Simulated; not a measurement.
# Hg2SiNdCs2Se6, r2SCAN: a self-consistent calculation at fixed positions

Program: an electronic-structure code (development build), plane waves with its own PAW datasets. The cell is a crystal's, with a point defect. It was generated, and needn't be a real material.

## Input

Lengths are in Å, energies in eV and positions fractional. Keys for the starting density, mixing and convergence are left out.

```yaml
crystal:
  lattice:
    - [4.083581, 0.021351, -0.139014]
    - [2.002804, -7.968414, -0.02434]
    - [0.360328, 0.064116, -11.040868]
  atoms:
    - { symbol: Hg, position: [0.467753, 0.095361, 0.745115] }
    - { symbol: Hg, position: [0.545721, 0.904188, 0.257125] }
    - { symbol: Si, position: [0.021531, 0.988993, 0.00754] }
    - { symbol: Nd, position: [0.977671, 0.995943, 0.497219] }
    - { symbol: Cs, position: [0.739335, 0.5204, 0.744162] }
    - { symbol: Cs, position: [0.248033, 0.50532, 0.248478] }
    - { symbol: Se, position: [0.366453, 0.250216, 0.957756] }
    - { symbol: Se, position: [0.582515, 0.761978, 0.453206] }
    - { symbol: Se, position: [0.620945, 0.756019, 0.046364] }
    - { symbol: Se, position: [0.411381, 0.224154, 0.555738] }
    - { symbol: Se, position: [0.041966, 0.870671, 0.739372] }
    - { symbol: Se, position: [0.949689, 0.136427, 0.252965] }
kpoints:
  mp_grid: { grid: [5, 3, 2], shift: [0.0, 0.0, 0.5] }
magnetization:
  spin_polarized: false
scf:
  occupations: { method: gaussian, width: 0.0127 }
  lower_state_search: standard
hamiltonian:
  pseudopotentials: { kind: paw }
  xc: r2scan
basis:
  ecutwfc: 500
```

## Result

- Free energy: -79887.3648 eV per cell, -6657.2804 eV per atom (its zero depends on the PAW datasets)
- Energy extrapolated to zero smearing: -79887.3632 eV per cell
- Valence electrons: 172
- k-points at the start of the run: 15
- Spin: not polarised

Electrons near each atom are the smooth valence density's integral over a sphere (radii in Å: Hg 1.40, Si 1.40, Nd 1.40, Cs 1.40, Se 1.40). The spheres may overlap, only waves up to 11 Å⁻¹ are summed, and the values aren't ionic charges.

| Atom | Electrons |
|---|---|
| Hg 1 | 18.77 |
| Hg 2 | 18.71 |
| Si 3 | 2.63 |
| Nd 4 | 11.61 |
| Cs 5 | 6.70 |
| Cs 6 | 6.70 |
| Se 7 | 14.89 |
| Se 8 | 15.22 |
| Se 9 | 14.96 |
| Se 10 | 15.31 |
| Se 11 | 15.08 |
| Se 12 | 15.03 |

Long-wave Fourier components of the smooth valence density, as its integral over the cell times exp(-iG·r), in electrons:

| h k l | d, Å | Re | Im |
|---|---|---|---|
| 0 0 1 | 11.022 | -11.9 | 0.04 |
| 0 1 0 | 7.978 | 55.6 | 1.43 |
| 0 1 -1 | 6.497 | -28.2 | -1.89 |
| 0 1 1 | 6.429 | 1.94 | -0.78 |
| 0 0 2 | 5.511 | -14.7 | -3.19 |
| 0 1 -2 | 4.558 | -17.6 | 1.60 |
| 0 1 2 | 4.511 | -20.4 | -0.47 |
| 0 2 0 | 3.989 | -22.3 | -1.81 |
| 1 0 0 | 3.959 | -34.2 | 1.76 |
| 1 1 0 | 3.941 | -30.2 | 1.26 |
| 1 0 1 | 3.808 | 11.5 | -2.73 |
| 1 1 1 | 3.785 | -34.8 | -1.69 |
| 0 2 -1 | 3.764 | -13.6 | 1.26 |
| 0 2 1 | 3.738 | -2.75 | 2.52 |

This state isn't known to be the ground state.
